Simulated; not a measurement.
# Li4Ga4S7Se, PBE: a self-consistent calculation at fixed positions

Program: an electronic-structure code (development build), plane waves with its own PAW datasets. The cell is a crystal's, with a point defect. It was generated, and needn't be a real material.

## Input

Lengths are in Å, energies in eV and positions fractional. Keys for the starting density, mixing and convergence are left out.

```yaml
crystal:
  lattice:
    - [6.51358, 0.143891, -0.001564]
    - [0.173755, 7.844487, 0.097276]
    - [-0.001497, 0.077085, 6.306635]
  atoms:
    - { symbol: Li, position: [0.416802, 0.148596, 0.123625] }
    - { symbol: Li, position: [0.586401, 0.846469, 0.622982] }
    - { symbol: Li, position: [0.08728, 0.62606, 0.61953] }
    - { symbol: Li, position: [0.924936, 0.365415, 0.112707] }
    - { symbol: Ga, position: [0.065873, 0.12675, 0.609081] }
    - { symbol: Ga, position: [0.929173, 0.878421, 0.125665] }
    - { symbol: Ga, position: [0.426479, 0.63669, 0.123521] }
    - { symbol: Ga, position: [0.567999, 0.367344, 0.622333] }
    - { symbol: S, position: [0.092153, 0.641474, 0.006652] }
    - { symbol: S, position: [0.902592, 0.367813, 0.517992] }
    - { symbol: S, position: [0.418172, 0.140647, 0.494673] }
    - { symbol: Se, position: [0.602875, 0.872286, 0.008736] }
    - { symbol: S, position: [0.065558, 0.127297, 0.985851] }
    - { symbol: S, position: [0.946072, 0.889077, 0.481137] }
    - { symbol: S, position: [0.439824, 0.61906, 0.495235] }
    - { symbol: S, position: [0.572806, 0.379492, 0.998525] }
kpoints:
  mp_grid: { grid: [3, 3, 3], shift: [0.0, 0.5, 0.5] }
magnetization:
  spin_polarized: false
scf:
  occupations: { method: fermi_dirac }
  lower_state_search: "off"
hamiltonian:
  pseudopotentials: { kind: paw }
  xc: pbe
basis:
  ecutwfc: 420
```

## Result

- Free energy: -27749.9046 eV per cell, -1734.3690 eV per atom (its zero depends on the PAW datasets)
- Energy extrapolated to zero smearing: -27749.9046 eV per cell
- Valence electrons: 122
- k-points at the start of the run: 14
- Spin: not polarised

Electrons near each atom are the smooth valence density's integral over a sphere (radii in Å: Li 1.40, Ga 1.40, S 1.32, Se 1.40). The spheres may overlap, only waves up to 11 Å⁻¹ are summed, and the values aren't ionic charges.

| Atom | Electrons |
|---|---|
| Li 1 | 3.04 |
| Li 2 | 2.93 |
| Li 3 | 2.86 |
| Li 4 | 2.94 |
| Ga 5 | 12.30 |
| Ga 6 | 12.44 |
| Ga 7 | 12.24 |
| Ga 8 | 12.34 |
| S 9 | 5.42 |
| S 10 | 5.47 |
| S 11 | 5.39 |
| Se 12 | 15.25 |
| S 13 | 5.40 |
| S 14 | 5.47 |
| S 15 | 5.46 |
| S 16 | 5.39 |

Long-wave Fourier components of the smooth valence density, as its integral over the cell times exp(-iG·r), in electrons:

| h k l | d, Å | Re | Im |
|---|---|---|---|
| 0 1 0 | 7.837 | 7.48 | 6.25 |
| 1 0 0 | 6.509 | -7.32 | 6.30 |
| 0 0 1 | 6.305 | 8.75 | -1.76 |
| 1 1 0 | 5.120 | 16.4 | -1.06 |
| 0 1 1 | 4.973 | 25.0 | 23.9 |
| 1 -1 0 | 4.902 | 22.5 | 9.84 |
| 0 1 -1 | 4.854 | -12.0 | 27.6 |
| 1 0 -1 | 4.532 | -6.99 | 5.48 |
| 1 0 1 | 4.526 | -7.60 | 5.93 |
| 1 1 1 | 4.004 | -2.73 | 6.67 |
| 1 1 -1 | 3.945 | -16.6 | 6.10 |
| 0 2 0 | 3.918 | -5.19 | 8.93 |
| 1 -1 -1 | 3.901 | -9.27 | 17.5 |
| 1 -1 1 | 3.840 | 4.99 | 15.8 |

This state isn't known to be the ground state.
